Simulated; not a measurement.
# BaF3Tb, r2SCANh: a self-consistent calculation at fixed positions

Program: an electronic-structure code (development build), plane waves with its own PAW datasets. The cell is a known structure type with other elements put in, at an estimated volume. It was generated, and needn't be a real material.

## Input

Lengths are in Å, energies in eV and positions fractional. Keys for the starting density, mixing and convergence are left out.

```yaml
crystal:
  lattice:
    - [4.466676, 0.0, 0.0]
    - [0.0, 4.466676, 0.0]
    - [0.0, 0.0, 4.466676]
  atoms:
    - { symbol: Ba, position: [0.5, 0.5, 0.5] }
    - { symbol: F, position: [0.5, 0.0, 0.0] }
    - { symbol: F, position: [0.0, 0.5, 0.0] }
    - { symbol: F, position: [0.0, 0.0, 0.5] }
    - { symbol: Tb, position: [0.0, 0.0, 0.0], spin: 6.0 }
kpoints:
  mp_grid: { grid: [2, 2, 2], shift: [0, 0, 0] }
magnetization:
  spin_polarized: true
scf:
  occupations: { method: fermi_dirac }
hamiltonian:
  pseudopotentials: { kind: paw }
  xc: r2scanh
basis:
  ecutwfc: 500
```

## Result

The hybrid ran on the mesh above. Its free energy and density were then corrected to a 4×4×4 mesh, by adding the change that an r2SCAN run showed between the two meshes.

- Free energy: -18355.2224 eV per cell, -3671.0445 eV per atom (its zero depends on the PAW datasets)
- Valence electrons: 50
- Spin: collinear
- Total spin moment of the cell: about 4.7 μB

Electrons near each atom are the smooth valence density's integral over a sphere (radii in Å: Ba 1.40, F 0.96, Tb 1.40). The spheres may overlap, only waves up to 11 Å⁻¹ are summed, and the values aren't ionic charges. The spin moments are the program's own, from other spheres that don't overlap.

| Atom | Electrons | Spin moment, μB |
|---|---|---|
| Ba 1 | 7.42 | -0.23 |
| F 2 | 6.78 | -0.03 |
| F 3 | 6.78 | -0.03 |
| F 4 | 6.78 | -0.03 |
| Tb 5 | 16.99 | 5.67 |

Long-wave Fourier components of the smooth valence density, as its integral over the cell times exp(-iG·r), in electrons:

| h k l | d, Å | Re | Im |
|---|---|---|---|
| 0 0 1 | 4.467 | 15.1 | 0.00 |
| 0 1 0 | 4.467 | 15.1 | 0.00 |
| 1 0 0 | 4.467 | 15.1 | 0.00 |
| 0 1 1 | 3.158 | 10.1 | 0.00 |
| 0 1 -1 | 3.158 | 10.1 | 0.00 |
| 1 0 1 | 3.158 | 10.1 | 0.00 |
| 1 0 -1 | 3.158 | 10.1 | 0.00 |
| 1 1 0 | 3.158 | 10.1 | 0.00 |
| 1 -1 0 | 3.158 | 10.1 | 0.00 |
| 1 1 1 | 2.579 | -7.15 | 0.00 |
| 1 1 -1 | 2.579 | -7.14 | 0.00 |
| 1 -1 1 | 2.579 | -7.15 | 0.00 |
| 1 -1 -1 | 2.579 | -7.15 | 0.00 |
| 0 0 2 | 2.233 | 24.1 | 0.00 |

This state isn't known to be the ground state. A hybrid can settle in a wrong state on a partly filled d or f shell, so these values are doubtful.
